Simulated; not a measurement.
# F6EuCs2Na, PBE +U: a self-consistent calculation at fixed positions

Program: an electronic-structure code (development build), plane waves with its own PAW datasets. The cell is a known structure type with other elements put in, then strained and with its atoms displaced. It was generated, and needn't be a real material.

## Input

Lengths are in Å, energies in eV and positions fractional. Keys for the starting density, mixing and convergence are left out.

```yaml
crystal:
  lattice:
    - [-0.026178, 4.646171, 4.625185]
    - [4.609824, 0.000324, 4.598682]
    - [4.597793, 4.607638, 0.012355]
  atoms:
    - { symbol: F, position: [0.751188, 0.282118, 0.226961], spin: 0.0 }
    - { symbol: F, position: [0.244471, 0.758425, 0.319376], spin: 0.0 }
    - { symbol: F, position: [0.30061, 0.764052, 0.72314], spin: 0.0 }
    - { symbol: F, position: [0.731815, 0.237039, 0.768488], spin: 0.0 }
    - { symbol: F, position: [0.254639, 0.252719, 0.756294], spin: 0.0 }
    - { symbol: F, position: [0.714759, 0.812308, 0.240536], spin: 0.0 }
    - { symbol: Eu, position: [0.989409, 0.006964, 0.965474], spin: 7.0 }
    - { symbol: Cs, position: [0.250324, 0.217805, 0.238625], spin: 0.0 }
    - { symbol: Cs, position: [0.7483, 0.825337, 0.661552], spin: 0.0 }
    - { symbol: Na, position: [0.516687, 0.503955, 0.491226], spin: 0.0 }
kpoints:
  mp_grid: { grid: [4, 4, 4], shift: [0.5, 0.5, 0.0] }
magnetization:
  spin_polarized: true
scf:
  occupations: { method: fermi_dirac, width: 0.0449 }
hamiltonian:
  pseudopotentials: { kind: paw }
  xc: pbe
  hubbard:
    projectors: all-electron-ortho-atomic
    sites: [{ species: Eu, l: f, u: 3.46, j: 0.8 }]
    double_counting: amf
basis:
  ecutwfc: 420
```

## Result

- Free energy: -26460.9800 eV per cell, -2646.0980 eV per atom (its zero depends on the PAW datasets)
- Energy extrapolated to zero smearing: -26460.9800 eV per cell
- Valence electrons: 86
- k-points at the start of the run: 32
- Spin: collinear, with every site's spin moment under 0.01 μB

Electrons near each atom are the smooth valence density's integral over a sphere (radii in Å: F 0.96, Eu 1.40, Cs 1.40, Na 1.40). The spheres may overlap, only waves up to 11 Å⁻¹ are summed, and the values aren't ionic charges.

| Atom | Electrons |
|---|---|
| F 1 | 6.68 |
| F 2 | 6.68 |
| F 3 | 6.69 |
| F 4 | 6.72 |
| F 5 | 6.68 |
| F 6 | 6.71 |
| Eu 7 | 14.65 |
| Cs 8 | 6.71 |
| Cs 9 | 6.72 |
| Na 10 | 8.51 |

Eigenvalues of the Hubbard occupation matrices (spin up; spin down):

- Eu 7 4f: 0.00 0.01 0.01 0.05 1.00 1.00 1.00; 0.00 0.01 0.01 0.05 1.00 1.00 1.00

Long-wave Fourier components of the smooth valence density, as its integral over the cell times exp(-iG·r), in electrons:

| h k l | d, Å | Re | Im |
|---|---|---|---|
| 1 0 0 | 5.366 | 1.21 | 1.74 |
| 1 1 1 | 5.325 | 1.90 | 3.83 |
| 0 1 0 | 5.325 | 12.0 | -1.30 |
| 0 0 1 | 5.306 | 0.85 | 2.02 |
| 1 0 1 | 4.627 | 22.8 | 3.72 |
| 0 1 1 | 4.617 | 21.2 | -5.44 |
| 1 1 0 | 4.606 | 22.3 | -0.73 |
| 1 -1 0 | 3.281 | 11.3 | 4.33 |
| 2 1 1 | 3.278 | 11.7 | 0.97 |
| 1 0 -1 | 3.265 | 11.8 | 1.88 |
| 1 2 1 | 3.256 | 12.2 | 6.47 |
| 1 1 2 | 3.255 | 12.7 | 11.3 |
| 0 1 -1 | 3.250 | 11.0 | -10.1 |
| 2 0 1 | 2.802 | -0.40 | 4.06 |

This state isn't known to be the ground state.
